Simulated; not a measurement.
# Rb4As2N8Li2, PBE: a self-consistent calculation at fixed positions

Program: an electronic-structure code (development build), plane waves with its own PAW datasets. The cell is a slab in vacuum. It was generated, and needn't be a real material.

## Input

Lengths are in Å, energies in eV and positions fractional. Keys for the starting density, mixing and convergence are left out.

```yaml
crystal:
  lattice:
    - [7.790195, 0.0, 0.0]
    - [0.004382, 5.726055, 0.0]
    - [0.0, 0.0, 21.77213632]
  atoms:
    - { symbol: Rb, position: [0.994991, 0.751782, 0.55191002] }
    - { symbol: Rb, position: [0.50065, 0.740146, 0.44463155] }
    - { symbol: As, position: [0.556259, 0.747945, 0.6028343] }
    - { symbol: As, position: [0.066816, 0.746036, 0.39719839] }
    - { symbol: "N", position: [0.519262, 0.252562, 0.41137076] }
    - { symbol: "N", position: [0.029673, 0.250239, 0.58905338] }
    - { symbol: Rb, position: [0.338535, 0.258109, 0.53179646] }
    - { symbol: Rb, position: [0.844267, 0.257167, 0.46861259] }
    - { symbol: "N", position: [0.348854, 0.757257, 0.57053073] }
    - { symbol: "N", position: [0.848543, 0.739158, 0.43122028] }
    - { symbol: Li, position: [0.766892, 0.245578, 0.60959274] }
    - { symbol: Li, position: [0.272176, 0.253596, 0.39040726] }
    - { symbol: "N", position: [0.665695, 0.508569, 0.57842494] }
    - { symbol: "N", position: [0.156424, 0.988228, 0.42073685] }
    - { symbol: "N", position: [0.662034, 0.995189, 0.57387433] }
    - { symbol: "N", position: [0.163714, 0.522734, 0.42019202] }
kpoints:
  mp_grid: { grid: [3, 3, 1], shift: [0.5, 0.0, 0.0] }
magnetization:
  spin_polarized: false
scf:
  occupations: { method: fermi_dirac }
  lower_state_search: "off"
hamiltonian:
  pseudopotentials: { kind: paw }
  xc: pbe
efield:
  axis: 3
  dipole_correction: true
basis:
  ecutwfc: 420
```

## Result

- Free energy: -26245.1150 eV per cell, -1640.3197 eV per atom (its zero depends on the PAW datasets)
- Energy extrapolated to zero smearing: -26244.7471 eV per cell
- Valence electrons: 112
- k-points at the start of the run: 5
- Spin: not polarised

Electrons near each atom are the smooth valence density's integral over a sphere (radii in Å: Rb 1.40, As 1.40, N 1.02, Li 1.40). The spheres may overlap, only waves up to 11 Å⁻¹ are summed, and the values aren't ionic charges.

| Atom | Electrons |
|---|---|
| Rb 1 | 7.50 |
| Rb 2 | 7.50 |
| As 3 | 15.58 |
| As 4 | 16.17 |
| N 5 | 4.32 |
| N 6 | 4.30 |
| Rb 7 | 7.50 |
| Rb 8 | 7.50 |
| N 9 | 4.68 |
| N 10 | 4.59 |
| Li 11 | 3.75 |
| Li 12 | 3.67 |
| N 13 | 4.83 |
| N 14 | 4.93 |
| N 15 | 4.75 |
| N 16 | 5.09 |

Long-wave Fourier components of the smooth valence density, as its integral over the cell times exp(-iG·r), in electrons:

| h k l | d, Å | Re | Im |
|---|---|---|---|
| 0 0 1 | 21.772 | -97.3 | -0.28 |
| 0 0 2 | 10.886 | 59.1 | 0.40 |
| 1 0 0 | 7.790 | -0.05 | -0.91 |
| 1 0 1 | 7.335 | -10.5 | -12.8 |
| 1 0 -1 | 7.335 | 10.5 | 14.0 |
| 0 0 3 | 7.257 | -11.9 | -0.27 |
| 1 0 2 | 6.335 | 16.2 | 21.2 |
| 1 0 -2 | 6.335 | -15.8 | -20.9 |
| 0 1 0 | 5.726 | -1.65 | 22.3 |
| 0 1 1 | 5.538 | 1.80 | -17.5 |
| 0 1 -1 | 5.538 | 1.04 | -18.4 |
| 0 0 4 | 5.443 | -27.9 | -0.10 |
| 1 0 3 | 5.310 | -14.4 | -20.9 |
| 1 0 -3 | 5.310 | 13.5 | 19.0 |

This state isn't known to be the ground state.
